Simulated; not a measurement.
# Rh3Th, PBE: a self-consistent calculation at fixed positions

Program: an electronic-structure code (development build), plane waves with its own PAW datasets. The cell matches entry 1522560 of the Crystallography Open Database, at 1.015 times its volume per atom.

## Input

Lengths are in Å, energies in eV and positions fractional. Keys for the starting density, mixing and convergence are left out.

```yaml
crystal:
  lattice:
    - [4.166785, 0.0, 0.0]
    - [0.0, 4.166785, 0.0]
    - [0.0, 0.0, 4.166785]
  atoms:
    - { symbol: Rh, position: [0.0, 0.5, 0.5] }
    - { symbol: Rh, position: [0.5, 0.0, 0.5] }
    - { symbol: Rh, position: [0.5, 0.5, 0.0] }
    - { symbol: Th, position: [0.0, 0.0, 0.0] }
kpoints:
  mp_grid: { grid: [4, 4, 4], shift: [0.0, 0.0, 0.0] }
magnetization:
  spin_polarized: false
scf:
  occupations: { method: fermi_dirac }
  lower_state_search: "off"
hamiltonian:
  pseudopotentials: { kind: paw }
  xc: pbe
basis:
  ecutwfc: 420
```

## Result

- Free energy: -32445.1827 eV per cell, -8111.2957 eV per atom (its zero depends on the PAW datasets)
- Energy extrapolated to zero smearing: -32445.1232 eV per cell
- Valence electrons: 63
- k-points at the start of the run: 10
- Spin: not polarised

Electrons near each atom are the smooth valence density's integral over a sphere (radii in Å: Rh 1.40, Th 1.40). The spheres may overlap, only waves up to 11 Å⁻¹ are summed, and the values aren't ionic charges.

| Atom | Electrons |
|---|---|
| Rh 1 | 16.25 |
| Rh 2 | 16.25 |
| Rh 3 | 16.25 |
| Th 4 | 8.77 |

Long-wave Fourier components of the smooth valence density, as its integral over the cell times exp(-iG·r), in electrons:

| h k l | d, Å | Re | Im |
|---|---|---|---|
| 0 0 1 | 4.167 | -6.78 | 0.00 |
| 0 1 0 | 4.167 | -6.78 | 0.00 |
| 1 0 0 | 4.167 | -6.78 | 0.00 |
| 0 1 1 | 2.946 | -6.85 | 0.00 |
| 0 1 -1 | 2.946 | -6.85 | 0.00 |
| 1 0 1 | 2.946 | -6.85 | 0.00 |
| 1 0 -1 | 2.946 | -6.85 | 0.00 |
| 1 1 0 | 2.946 | -6.85 | 0.00 |
| 1 -1 0 | 2.946 | -6.85 | 0.00 |
| 1 1 1 | 2.406 | 27.9 | 0.00 |
| 1 1 -1 | 2.406 | 27.9 | 0.00 |
| 1 -1 1 | 2.406 | 27.9 | 0.00 |
| 1 -1 -1 | 2.406 | 27.9 | 0.00 |
| 0 0 2 | 2.083 | 22.5 | 0.00 |

This state isn't known to be the ground state.
